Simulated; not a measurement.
# N2CLi2, PBE: a self-consistent calculation at fixed positions

Program: an electronic-structure code (development build), plane waves with its own PAW datasets. The cell is strained, with displaced atoms. It was generated, and needn't be a real material.

## Input

Lengths are in Å, energies in eV and positions fractional. Keys for the starting density, mixing and convergence are left out.

```yaml
crystal:
  lattice:
    - [0.041768, 3.720887, 0.077626]
    - [3.708336, 0.041768, 0.05826]
    - [1.806568, 1.79008, -4.26711]
  atoms:
    - { symbol: "N", position: [0.161445, 0.159041, 0.707204] }
    - { symbol: "N", position: [0.84201, 0.832253, 0.323784] }
    - { symbol: C, position: [0.981095, 0.99602, 0.010578] }
    - { symbol: Li, position: [0.762485, 0.259475, 0.491624] }
    - { symbol: Li, position: [0.264204, 0.757619, 0.49417] }
kpoints:
  mp_grid: { grid: [5, 5, 4], shift: [0.0, 0.0, 0.0] }
magnetization:
  spin_polarized: false
scf:
  occupations: { method: fermi_dirac }
  lower_state_search: "off"
hamiltonian:
  pseudopotentials: { kind: paw }
  xc: pbe
basis:
  ecutwfc: 420
```

## Result

- Free energy: -1430.8977 eV per cell, -286.1795 eV per atom (its zero depends on the PAW datasets)
- Energy extrapolated to zero smearing: -1430.8977 eV per cell
- Valence electrons: 20
- k-points at the start of the run: 51
- Spin: not polarised

Electrons near each atom are the smooth valence density's integral over a sphere (radii in Å: N 1.02, C 1.06, Li 1.40). The spheres may overlap, only waves up to 11 Å⁻¹ are summed, and the values aren't ionic charges.

| Atom | Electrons |
|---|---|
| N 1 | 5.14 |
| N 2 | 5.12 |
| C 3 | 4.53 |
| Li 4 | 3.45 |
| Li 5 | 3.44 |

Long-wave Fourier components of the smooth valence density, as the integral over the cell of the density times exp(-iG·r), in electrons:

| h k l | d, Å | Re | Im |
|---|---|---|---|
| 0 0 1 | 4.331 | -4.74 | -0.08 |
| 1 0 0 | 3.469 | 6.55 | 0.26 |
| 0 1 0 | 3.446 | 6.38 | 0.19 |
| 0 1 1 | 3.370 | 7.01 | -0.44 |
| 1 0 1 | 3.366 | 6.91 | -0.39 |
| 1 1 1 | 2.654 | 4.41 | -0.02 |
| 1 -1 0 | 2.597 | 4.27 | 0.04 |
| 1 0 -1 | 2.327 | -3.75 | -0.19 |
| 1 1 0 | 2.316 | 2.37 | -0.29 |
| 0 1 -1 | 2.312 | -3.65 | -0.52 |
| 0 1 2 | 2.244 | -3.35 | 0.65 |
| 1 0 2 | 2.236 | -3.43 | 0.95 |
| 1 -1 -1 | 2.235 | 2.89 | -0.13 |
| 1 -1 1 | 2.220 | 2.70 | 0.32 |

This state isn't known to be the ground state.
